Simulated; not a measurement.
# Bi2IO4Lu, PBEsol +U: a self-consistent calculation at fixed positions

Program: an electronic-structure code (development build), plane waves with its own PAW datasets. The cell is strained, with displaced atoms. It was generated, and needn't be a real material.

## Input

Lengths are in Å, energies in eV and positions fractional. Keys for the starting density, mixing and convergence are left out.

```yaml
crystal:
  lattice:
    - [3.800932, 0.103306, -0.014779]
    - [0.103306, 4.076236, 0.076544]
    - [-0.036435, 0.188706, 9.553447]
  atoms:
    - { symbol: Bi, position: [0.495257, 0.473549, 0.727582] }
    - { symbol: Bi, position: [0.522413, 0.517805, 0.262117] }
    - { symbol: I, position: [0.887306, 0.079433, 0.513172] }
    - { symbol: O, position: [0.509025, 0.987083, 0.854782] }
    - { symbol: O, position: [0.071244, 0.438782, 0.857068] }
    - { symbol: O, position: [0.477042, 0.001147, 0.125552] }
    - { symbol: O, position: [0.977795, 0.400318, 0.142059] }
    - { symbol: Lu, position: [0.058035, 0.042262, 0.993339] }
kpoints:
  mp_grid: { grid: [5, 5, 2], shift: [0.0, 0.5, 0.0] }
magnetization:
  spin_polarized: false
scf:
  occupations: { method: fermi_dirac }
  lower_state_search: "off"
hamiltonian:
  pseudopotentials: { kind: paw }
  xc: pbesol
  hubbard:
    projectors: all-electron-ortho-atomic
    sites: [{ species: Lu, l: f, u_eff: 5.88 }]
basis:
  ecutwfc: 420
```

## Result

- Free energy: -48773.9792 eV per cell, -6096.7474 eV per atom (its zero depends on the PAW datasets)
- Energy extrapolated to zero smearing: -48773.9792 eV per cell
- Valence electrons: 96
- k-points at the start of the run: 26
- Spin: not polarised

Electrons near each atom are the smooth valence density's integral over a sphere (radii in Å: Bi 1.40, I 1.40, O 0.95, Lu 1.40). The spheres may overlap, only waves up to 11 Å⁻¹ are summed, and the values aren't ionic charges.

| Atom | Electrons |
|---|---|
| Bi 1 | 12.78 |
| Bi 2 | 12.67 |
| I 3 | 15.15 |
| O 4 | 5.63 |
| O 5 | 5.73 |
| O 6 | 5.65 |
| O 7 | 5.66 |
| Lu 8 | 23.39 |

Eigenvalues of the Hubbard occupation matrices (for one spin):

- Lu 8 4f: 1.00 1.00 1.00 1.00 1.00 1.00 1.00

Long-wave Fourier components of the smooth valence density, as its integral over the cell times exp(-iG·r), in electrons:

| h k l | d, Å | Re | Im |
|---|---|---|---|
| 0 0 1 | 9.548 | 19.9 | 2.74 |
| 0 0 2 | 4.774 | 8.84 | -2.06 |
| 0 1 0 | 4.070 | 11.7 | -16.4 |
| 0 1 1 | 3.797 | 13.6 | -0.27 |
| 1 0 0 | 3.797 | 7.58 | 0.09 |
| 0 1 -1 | 3.692 | 9.32 | -3.68 |
| 1 0 -1 | 3.539 | 7.64 | -16.1 |
| 1 0 1 | 3.517 | 12.8 | -14.7 |
| 0 0 3 | 3.183 | -3.39 | 3.87 |
| 0 1 2 | 3.158 | 40.3 | -8.11 |
| 0 1 -2 | 3.039 | 43.6 | -8.35 |
| 1 0 -2 | 2.985 | 34.9 | -1.04 |
| 1 0 2 | 2.958 | 40.7 | 0.58 |
| 1 1 0 | 2.852 | 21.3 | -11.8 |

This state isn't known to be the ground state.
